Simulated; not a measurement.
# Pd2SnMn, revPBE: a self-consistent calculation at fixed positions

Program: an electronic-structure code (development build), plane waves with its own PAW datasets. The cell is strained, with displaced atoms. It was generated, and needn't be a real material.

## Input

Lengths are in Å, energies in eV and positions fractional. Keys for the starting density, mixing and convergence are left out.

```yaml
crystal:
  lattice:
    - [-0.025027, 3.172782, 3.230242]
    - [3.14909, -0.120794, 3.326009]
    - [3.148406, 3.267865, -0.12011]
  atoms:
    - { symbol: Pd, position: [0.505271, 0.501107, 0.499837] }
    - { symbol: Sn, position: [0.757746, 0.748081, 0.749035] }
    - { symbol: Mn, position: [0.256489, 0.254807, 0.251867] }
    - { symbol: Pd, position: [0.001071, 0.990712, 0.005888] }
kpoints:
  mp_grid: { grid: [5, 5, 5], shift: [0.0, 0.5, 0.5] }
magnetization:
  spin_polarized: false
scf:
  occupations: { method: fermi_dirac }
  lower_state_search: "off"
hamiltonian:
  pseudopotentials: { kind: paw }
  xc: revpbe
basis:
  ecutwfc: 420
```

## Result

- Free energy: -23888.6726 eV per cell, -5972.1681 eV per atom (its zero depends on the PAW datasets)
- Energy extrapolated to zero smearing: -23888.5183 eV per cell
- Valence electrons: 65
- k-points at the start of the run: 63
- Spin: not polarised

Electrons near each atom are the smooth valence density's integral over a sphere (radii in Å: Pd 1.40, Sn 1.40, Mn 1.40). The spheres may overlap, only waves up to 11 Å⁻¹ are summed, and the values aren't ionic charges.

| Atom | Electrons |
|---|---|
| Pd 1 | 17.29 |
| Sn 2 | 12.26 |
| Mn 3 | 14.14 |
| Pd 4 | 17.29 |

Long-wave Fourier components of the smooth valence density, as its integral over the cell times exp(-iG·r), in electrons:

| h k l | d, Å | Re | Im |
|---|---|---|---|
| 0 1 0 | 3.840 | -0.50 | -1.15 |
| 0 0 1 | 3.838 | -0.21 | -2.57 |
| 1 0 0 | 3.700 | 0.00 | -1.74 |
| 1 1 1 | 3.661 | 0.68 | 2.79 |
| 1 1 0 | 3.333 | 5.32 | 1.26 |
| 1 0 1 | 3.275 | 5.25 | 0.00 |
| 0 1 1 | 3.161 | 5.10 | 0.49 |
| 0 1 -1 | 2.416 | 34.4 | 0.70 |
| 1 0 -1 | 2.303 | 32.6 | -0.62 |
| 1 2 1 | 2.284 | 32.2 | -0.83 |
| 1 -1 0 | 2.284 | 32.3 | -1.27 |
| 1 1 2 | 2.265 | 32.0 | -1.47 |
| 2 1 1 | 2.264 | 31.9 | -2.08 |
| 1 1 -1 | 2.036 | -0.25 | -1.30 |

This state isn't known to be the ground state.
